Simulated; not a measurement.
# O10Sr2CsTa3, PBEsol: a self-consistent calculation at fixed positions

Program: an electronic-structure code (development build), plane waves with its own PAW datasets. The cell is strained, with displaced atoms. It was generated, and needn't be a real material.

## Input

Lengths are in Å, energies in eV and positions fractional. Keys for the starting density, mixing and convergence are left out.

```yaml
crystal:
  lattice:
    - [3.83356304, 0.01441825, -0.00810428]
    - [0.01441825, 3.87011974, -0.00444962]
    - [-0.03229222, -0.01772991, 15.32247252]
  atoms:
    - { symbol: O, position: [0.99354575, 0.4963707, 0.25809875] }
    - { symbol: O, position: [0.51211859, 0.00992646, 0.25556721] }
    - { symbol: O, position: [0.99484705, 0.50379035, 0.74430924] }
    - { symbol: O, position: [0.50045149, 0.00066641, 0.742773] }
    - { symbol: Sr, position: [0.50080578, 0.51025956, 0.14349564] }
    - { symbol: Sr, position: [0.50966556, 0.50282934, 0.85517389] }
    - { symbol: O, position: [0.00071929, 0.00149881, 0.39385229] }
    - { symbol: O, position: [0.00485862, 0.98088563, 0.60317613] }
    - { symbol: Cs, position: [0.50438556, 0.49376092, 0.5003423] }
    - { symbol: Ta, position: [0.00982192, 0.99630079, 0.28400539] }
    - { symbol: Ta, position: [0.00623941, 0.98985957, 0.71232108] }
    - { symbol: O, position: [0.00488013, 0.99331732, 0.12688498] }
    - { symbol: O, position: [0.00422991, 0.9986848, 0.87225928] }
    - { symbol: O, position: [0.99556464, 0.50360075, 0.00328907] }
    - { symbol: O, position: [0.49976967, 0.00140026, 0.99789689] }
    - { symbol: Ta, position: [0.00159805, 0.00123059, 0.00126291] }
kpoints:
  mp_grid: { grid: [5, 5, 2], shift: [0.5, 0.5, 0.5] }
magnetization:
  spin_polarized: false
scf:
  occupations: { method: fermi_dirac }
  lower_state_search: "off"
hamiltonian:
  pseudopotentials: { kind: paw }
  xc: pbesol
basis:
  ecutwfc: 420
```

## Result

- Free energy: -47619.5688 eV per cell, -2976.2231 eV per atom (its zero depends on the PAW datasets)
- Energy extrapolated to zero smearing: -47619.5688 eV per cell
- Valence electrons: 128
- k-points at the start of the run: 25
- Spin: not polarised

Electrons near each atom are the smooth valence density's integral over a sphere (radii in Å: O 0.95, Sr 1.40, Cs 1.40, Ta 1.40). The spheres may overlap, only waves up to 11 Å⁻¹ are summed, and the values aren't ionic charges.

| Atom | Electrons |
|---|---|
| O 1 | 5.81 |
| O 2 | 5.82 |
| O 3 | 5.79 |
| O 4 | 5.81 |
| Sr 5 | 8.10 |
| Sr 6 | 8.10 |
| O 7 | 5.85 |
| O 8 | 5.87 |
| Cs 9 | 6.69 |
| Ta 10 | 12.58 |
| Ta 11 | 12.56 |
| O 12 | 5.74 |
| O 13 | 5.71 |
| O 14 | 5.84 |
| O 15 | 5.86 |
| Ta 16 | 12.46 |

Long-wave Fourier components of the smooth valence density, as the integral over the cell of the density times exp(-iG·r), in electrons:

| h k l | d, Å | Re | Im |
|---|---|---|---|
| 0 0 1 | 15.322 | 20.0 | -0.20 |
| 0 0 2 | 7.661 | -14.8 | -0.66 |
| 0 0 3 | 5.107 | 12.6 | -0.01 |
| 0 1 0 | 3.870 | 28.6 | 1.54 |
| 1 0 0 | 3.833 | 28.6 | 0.06 |
| 0 0 4 | 3.831 | 23.2 | -0.71 |
| 0 1 -1 | 3.754 | 1.55 | 0.12 |
| 0 1 1 | 3.750 | -0.28 | 0.00 |
| 1 0 -1 | 3.723 | 0.47 | 0.62 |
| 1 0 1 | 3.715 | 0.57 | -0.11 |
| 0 1 -2 | 3.458 | -6.17 | -0.15 |
| 0 1 2 | 3.451 | -3.71 | -0.59 |
| 1 0 -2 | 3.434 | -4.49 | 0.37 |
| 1 0 2 | 3.422 | -5.28 | -0.43 |

This state isn't known to be the ground state.
